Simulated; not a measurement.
# Pd2Ge2Th, PBE: a self-consistent calculation at fixed positions

Program: an electronic-structure code (development build), plane waves with its own PAW datasets. The cell is a known structure type with other elements put in, then strained and with its atoms displaced. It was generated, and needn't be a real material.

## Input

Lengths are in Å, energies in eV and positions fractional. Keys for the starting density, mixing and convergence are left out.

```yaml
crystal:
  lattice:
    - [-0.131005, 4.426813, 0.065759]
    - [4.41128, -0.131005, -0.037687]
    - [2.184782, 2.070004, -5.020778]
  atoms:
    - { symbol: Pd, position: [0.709514, 0.222422, 0.53898] }
    - { symbol: Pd, position: [0.230695, 0.763674, 0.517547] }
    - { symbol: Ge, position: [0.382039, 0.358103, 0.265195] }
    - { symbol: Ge, position: [0.619621, 0.633305, 0.7517] }
    - { symbol: Th, position: [0.978854, 0.983084, 0.023937] }
kpoints:
  mp_grid: { grid: [5, 5, 4], shift: [0.0, 0.0, 0.0] }
magnetization:
  spin_polarized: false
scf:
  occupations: { method: fermi_dirac }
  lower_state_search: "off"
hamiltonian:
  pseudopotentials: { kind: paw }
  xc: pbe
basis:
  ecutwfc: 420
```

## Result

- Free energy: -35773.0278 eV per cell, -7154.6056 eV per atom (its zero depends on the PAW datasets)
- Energy extrapolated to zero smearing: -35772.9870 eV per cell
- Valence electrons: 76
- k-points at the start of the run: 51
- Spin: not polarised

Electrons near each atom are the smooth valence density's integral over a sphere (radii in Å: Pd 1.40, Ge 1.40, Th 1.40). The spheres may overlap, only waves up to 11 Å⁻¹ are summed, and the values aren't ionic charges.

| Atom | Electrons |
|---|---|
| Pd 1 | 17.50 |
| Pd 2 | 17.50 |
| Ge 3 | 13.17 |
| Ge 4 | 13.26 |
| Th 5 | 8.40 |

Long-wave Fourier components of the smooth valence density, as its integral over the cell times exp(-iG·r), in electrons:

| h k l | d, Å | Re | Im |
|---|---|---|---|
| 0 0 1 | 5.033 | -23.4 | 4.29 |
| 1 0 0 | 4.091 | -12.2 | 0.56 |
| 0 1 1 | 4.059 | -12.0 | 0.41 |
| 0 1 0 | 4.012 | -4.83 | 0.41 |
| 1 0 1 | 4.003 | -8.40 | 0.74 |
| 1 -1 0 | 3.216 | -0.06 | -4.07 |
| 1 1 1 | 3.032 | -0.15 | -1.54 |
| 1 -1 -1 | 2.752 | 25.0 | 7.44 |
| 1 0 -1 | 2.711 | 18.4 | 2.48 |
| 0 1 2 | 2.690 | 15.6 | -1.55 |
| 1 -1 1 | 2.670 | 20.8 | -0.80 |
| 0 1 -1 | 2.649 | 12.7 | 0.93 |
| 1 0 2 | 2.635 | 18.1 | -2.25 |
| 1 1 0 | 2.608 | 21.5 | 5.24 |

This state isn't known to be the ground state.
